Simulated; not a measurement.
# Sn, a composed functional: a self-consistent calculation at fixed positions

Program: an electronic-structure code (development build), plane waves with its own PAW datasets. The system is an isolated atom, molecule or cluster in a periodic box.

## Input

Lengths are in Å, energies in eV and positions fractional. Keys for the starting density, mixing and convergence are left out.

```yaml
crystal:
  lattice:
    - [11.027073, 0.0, 0.0]
    - [0.0, 8.378486, 0.0]
    - [0.0, 0.0, 8.522539]
  atoms:
    - { symbol: Sn, position: [0.08388, 0.838451, 0.940195] }
kpoints:
  mp_grid: { grid: [1, 1, 1], shift: [0.0, 0.0, 0.0] }
magnetization:
  spin_polarized: false
scf:
  occupations: { method: fermi_dirac }
  lower_state_search: "off"
hamiltonian:
  pseudopotentials: { kind: paw }
  xc: { exchange: r2scan, correlation: pbesol }
basis:
  ecutwfc: 500
```

## Result

- Free energy: -6043.5108 eV per cell, -6043.5108 eV per atom (its zero depends on the PAW datasets)
- Energy extrapolated to zero smearing: -6043.3219 eV per cell
- Valence electrons: 14
- k-points at the start of the run: 1
- Spin: not polarised

Electrons near each atom are the smooth valence density's integral over a sphere (radii in Å: Sn 1.40). The spheres may overlap, only waves up to 11 Å⁻¹ are summed, and the values aren't ionic charges.

| Atom | Electrons |
|---|---|
| Sn 1 | 11.94 |

Long-wave Fourier components of the smooth valence density, as its integral over the cell times exp(-iG·r), in electrons:

| h k l | d, Å | Re | Im |
|---|---|---|---|
| 1 0 0 | 11.027 | 11.4 | -6.66 |
| 0 0 1 | 8.523 | 11.9 | 4.71 |
| 0 1 0 | 8.379 | 6.76 | 10.9 |
| 1 0 1 | 6.743 | 12.1 | -1.84 |
| 1 0 -1 | 6.743 | 7.55 | -9.58 |
| 1 1 0 | 6.671 | 10.8 | 5.71 |
| 1 -1 0 | 6.671 | 0.35 | -12.2 |
| 0 1 1 | 5.975 | 2.12 | 11.6 |
| 0 1 -1 | 5.975 | 9.50 | 7.06 |
| 2 0 0 | 5.513 | 5.64 | -9.92 |
| 1 1 1 | 5.253 | 7.34 | 8.60 |
| 1 1 -1 | 5.253 | 11.2 | 1.27 |
| 1 -1 1 | 5.253 | 4.45 | -10.4 |
| 1 -1 -1 | 5.253 | -3.84 | -10.6 |

This state isn't known to be the ground state.
